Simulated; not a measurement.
# Ge4Pb2Pt10, PBEsol: a self-consistent calculation at fixed positions

Program: an electronic-structure code (development build), plane waves with its own PAW datasets. The cell is a known structure type with other elements put in, then strained and with its atoms displaced. It was generated, and needn't be a real material.

## Input

Lengths are in Å, energies in eV and positions fractional. Keys for the starting density, mixing and convergence are left out.

```yaml
crystal:
  lattice:
    - [4.21041, -0.024351, 0.044971]
    - [2.150573, -7.898383, -0.042425]
    - [-0.091924, -0.071217, -8.793585]
  atoms:
    - { symbol: Ge, position: [0.811287, 0.375464, 0.754124] }
    - { symbol: Ge, position: [0.202153, 0.604684, 0.24914] }
    - { symbol: Ge, position: [0.977206, 0.991336, 0.999625] }
    - { symbol: Ge, position: [0.964284, 0.989192, 0.510478] }
    - { symbol: Pb, position: [0.368862, 0.121939, 0.757041] }
    - { symbol: Pb, position: [0.606184, 0.8483, 0.255723] }
    - { symbol: Pt, position: [0.179415, 0.625394, 0.908093] }
    - { symbol: Pt, position: [0.802829, 0.362409, 0.382786] }
    - { symbol: Pt, position: [0.869423, 0.345599, 0.091261] }
    - { symbol: Pt, position: [0.166876, 0.632926, 0.610014] }
    - { symbol: Pt, position: [0.313151, 0.325921, 0.993385] }
    - { symbol: Pt, position: [0.690284, 0.680216, 0.491053] }
    - { symbol: Pt, position: [0.667913, 0.682661, 0.026347] }
    - { symbol: Pt, position: [0.303101, 0.316237, 0.521443] }
    - { symbol: Pt, position: [0.59275, 0.75762, 0.722659] }
    - { symbol: Pt, position: [0.423707, 0.226953, 0.257629] }
kpoints:
  mp_grid: { grid: [5, 3, 2], shift: [0.0, 0.5, 0.5] }
magnetization:
  spin_polarized: false
scf:
  occupations: { method: fermi_dirac }
  lower_state_search: "off"
hamiltonian:
  pseudopotentials: { kind: paw }
  xc: pbesol
basis:
  ecutwfc: 420
```

## Result

- Free energy: -164347.1235 eV per cell, -10271.6952 eV per atom (its zero depends on the PAW datasets)
- Energy extrapolated to zero smearing: -164346.9265 eV per cell
- Valence electrons: 264
- k-points at the start of the run: 15
- Spin: not polarised

Electrons near each atom are the smooth valence density's integral over a sphere (radii in Å: Ge 1.40, Pb 1.40, Pt 1.40). The spheres may overlap, only waves up to 11 Å⁻¹ are summed, and the values aren't ionic charges.

| Atom | Electrons |
|---|---|
| Ge 1 | 12.69 |
| Ge 2 | 12.72 |
| Ge 3 | 12.49 |
| Ge 4 | 12.49 |
| Pb 5 | 12.27 |
| Pb 6 | 12.42 |
| Pt 7 | 17.37 |
| Pt 8 | 17.36 |
| Pt 9 | 17.83 |
| Pt 10 | 17.62 |
| Pt 11 | 18.01 |
| Pt 12 | 18.01 |
| Pt 13 | 17.43 |
| Pt 14 | 17.37 |
| Pt 15 | 17.53 |
| Pt 16 | 17.30 |

Long-wave Fourier components of the smooth valence density, as its integral over the cell times exp(-iG·r), in electrons:

| h k l | d, Å | Re | Im |
|---|---|---|---|
| 0 0 1 | 8.791 | -0.41 | -0.62 |
| 0 1 0 | 7.885 | -45.2 | 0.04 |
| 0 1 1 | 5.919 | -21.9 | -3.19 |
| 0 1 -1 | 5.822 | 17.8 | -5.50 |
| 0 0 2 | 4.396 | 22.7 | -8.05 |
| 1 1 0 | 4.079 | -22.4 | 1.88 |
| 1 0 0 | 4.055 | -3.26 | 1.68 |
| 0 2 0 | 3.942 | -46.2 | -0.56 |
| 0 1 2 | 3.867 | 0.06 | 1.67 |
| 0 1 -2 | 3.813 | -15.1 | 2.11 |
| 1 1 -1 | 3.724 | -3.37 | -1.13 |
| 1 0 -1 | 3.717 | -6.12 | -8.40 |
| 1 1 1 | 3.677 | 8.28 | -1.27 |
| 1 0 1 | 3.648 | 14.3 | -1.53 |

This state isn't known to be the ground state.
